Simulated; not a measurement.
# Ge2P2Cl2, PBE0: a self-consistent calculation at fixed positions

Program: an electronic-structure code (development build), plane waves with its own PAW datasets. The cell is a known structure type with other elements put in, at an estimated volume. It was generated, and needn't be a real material.

## Input

Lengths are in Å, energies in eV and positions fractional. Keys for the starting density, mixing and convergence are left out.

```yaml
crystal:
  lattice:
    - [3.942299, 0.0, 0.0]
    - [0.0, 3.931409, 0.0]
    - [0.0, 0.0, 8.352883]
  atoms:
    - { symbol: Ge, position: [0.0, 0.5, 0.07] }
    - { symbol: Ge, position: [0.5, 0.0, 0.93] }
    - { symbol: P, position: [0.0, 0.0, 0.94] }
    - { symbol: P, position: [0.5, 0.5, 0.06] }
    - { symbol: Cl, position: [0.0, 0.0, 0.3] }
    - { symbol: Cl, position: [0.5, 0.5, 0.7] }
kpoints:
  mp_grid: { grid: [3, 3, 1], shift: [0, 0, 0] }
magnetization:
  spin_polarized: false
scf:
  occupations: { method: fermi_dirac }
hamiltonian:
  pseudopotentials: { kind: paw }
  xc: pbe0
basis:
  ecutwfc: 420
```

## Result

The hybrid ran on the mesh above. Its free energy and density were then corrected to a 5×5×2 mesh, by adding the change that a PBE run showed between the two meshes.

- Free energy: -12257.9609 eV per cell, -2042.9935 eV per atom (its zero depends on the PAW datasets)
- Valence electrons: 52
- k-points at the start of the run: 4
- Spin: not polarised

Electrons near each atom are the smooth valence density's integral over a sphere (radii in Å: Ge 1.40, P 1.39, Cl 1.28). The spheres may overlap, only waves up to 11 Å⁻¹ are summed, and the values aren't ionic charges.

| Atom | Electrons |
|---|---|
| Ge 1 | 14.13 |
| Ge 2 | 14.13 |
| P 3 | 5.78 |
| P 4 | 5.78 |
| Cl 5 | 6.12 |
| Cl 6 | 6.12 |

Long-wave Fourier components of the smooth valence density, as its integral over the cell times exp(-iG·r), in electrons:

| h k l | d, Å | Re | Im |
|---|---|---|---|
| 0 0 1 | 8.353 | 27.7 | 0.00 |
| 0 0 2 | 4.176 | 10.8 | 0.00 |
| 1 0 1 | 3.565 | 0.00 | -15.3 |
| 1 0 -1 | 3.565 | 0.00 | 15.3 |
| 0 1 1 | 3.557 | 0.00 | 2.42 |
| 0 1 -1 | 3.557 | 0.00 | -2.42 |
| 1 0 2 | 2.867 | 0.00 | -8.53 |
| 1 0 -2 | 2.867 | 0.00 | 8.53 |
| 0 1 2 | 2.863 | 0.00 | 20.5 |
| 0 1 -2 | 2.863 | 0.00 | -20.5 |
| 0 0 3 | 2.784 | 11.3 | 0.00 |
| 1 1 0 | 2.784 | -9.14 | 0.00 |
| 1 -1 0 | 2.784 | -9.14 | 0.00 |
| 1 1 1 | 2.641 | -15.3 | 0.00 |

This state isn't known to be the ground state.
